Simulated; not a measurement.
# Ag2K2F8, a composed functional: a self-consistent calculation at fixed positions

Program: an electronic-structure code (development build), plane waves with its own PAW datasets. The cell is a known structure type with other elements put in, at an estimated volume, with no exact symmetry. It was generated, and needn't be a real material.

## Input

Lengths are in Å, energies in eV and positions fractional. Keys for the starting density, mixing and convergence are left out.

```yaml
crystal:
  lattice:
    - [0.03268561, 5.52628515, -0.06030886]
    - [5.76124635, 0.03268561, 0.10917473]
    - [2.78910754, 2.83906701, -5.71007697]
  atoms:
    - { symbol: Ag, position: [0.488868, 0.993328, 0.012095] }
    - { symbol: Ag, position: [0.987063, 0.497899, 0.988904] }
    - { symbol: K, position: [0.251206, 0.240543, 0.499271] }
    - { symbol: K, position: [0.751602, 0.770269, 0.493826] }
    - { symbol: F, position: [0.763937, 0.275486, 0.771698] }
    - { symbol: F, position: [0.253299, 0.453517, 0.774745] }
    - { symbol: F, position: [0.457038, 0.952082, 0.780844] }
    - { symbol: F, position: [0.945029, 0.800361, 0.781819] }
    - { symbol: F, position: [0.707687, 0.561338, 0.242009] }
    - { symbol: F, position: [0.229284, 0.744102, 0.230922] }
    - { symbol: F, position: [0.064955, 0.248327, 0.228664] }
    - { symbol: F, position: [0.552551, 0.02714, 0.219064] }
kpoints:
  mp_grid: { grid: [4, 4, 3], shift: [0.0, 0.0, 0.0] }
magnetization:
  spin_polarized: false
scf:
  occupations: { method: fermi_dirac, width: 0.0491 }
  lower_state_search: "off"
hamiltonian:
  pseudopotentials: { kind: paw }
  xc:
    exchange: { pbe: { weight: 1.0, kappa: 0.662, mu: 0.1094 } }
    correlation: lda
basis:
  ecutwfc: 420
```

## Result

- Free energy: -24613.5412 eV per cell, -2051.1284 eV per atom (its zero depends on the PAW datasets)
- Energy extrapolated to zero smearing: -24613.5412 eV per cell
- Valence electrons: 112
- k-points at the start of the run: 26
- Spin: not polarised

Electrons near each atom are the smooth valence density's integral over a sphere (radii in Å: Ag 1.40, K 1.40, F 0.96). The spheres may overlap, only waves up to 11 Å⁻¹ are summed, and the values aren't ionic charges.

| Atom | Electrons |
|---|---|
| Ag 1 | 19.99 |
| Ag 2 | 19.14 |
| K 3 | 7.88 |
| K 4 | 7.88 |
| F 5 | 6.72 |
| F 6 | 6.83 |
| F 7 | 6.78 |
| F 8 | 6.71 |
| F 9 | 6.69 |
| F 10 | 6.83 |
| F 11 | 6.69 |
| F 12 | 6.87 |

Long-wave Fourier components of the smooth valence density, as its integral over the cell times exp(-iG·r), in electrons:

| h k l | d, Å | Re | Im |
|---|---|---|---|
| 0 0 1 | 5.730 | 25.9 | -0.59 |
| 0 1 0 | 5.225 | 2.50 | 1.55 |
| 0 1 1 | 5.069 | 2.03 | -0.71 |
| 1 0 1 | 5.020 | -1.38 | 3.30 |
| 1 0 0 | 4.935 | -0.75 | 0.04 |
| 1 1 1 | 4.011 | -32.5 | -0.83 |
| 1 -1 0 | 3.962 | -29.1 | 0.75 |
| 1 -1 1 | 3.325 | -39.2 | -1.91 |
| 1 1 0 | 3.303 | -40.4 | -2.82 |
| 1 1 2 | 3.270 | -37.1 | -1.10 |
| 0 1 -1 | 3.240 | -1.45 | 1.81 |
| 1 -1 -1 | 3.197 | -38.9 | -0.16 |
| 1 0 2 | 3.175 | -0.79 | 4.64 |
| 0 1 2 | 3.129 | -0.73 | -4.90 |

This state isn't known to be the ground state.
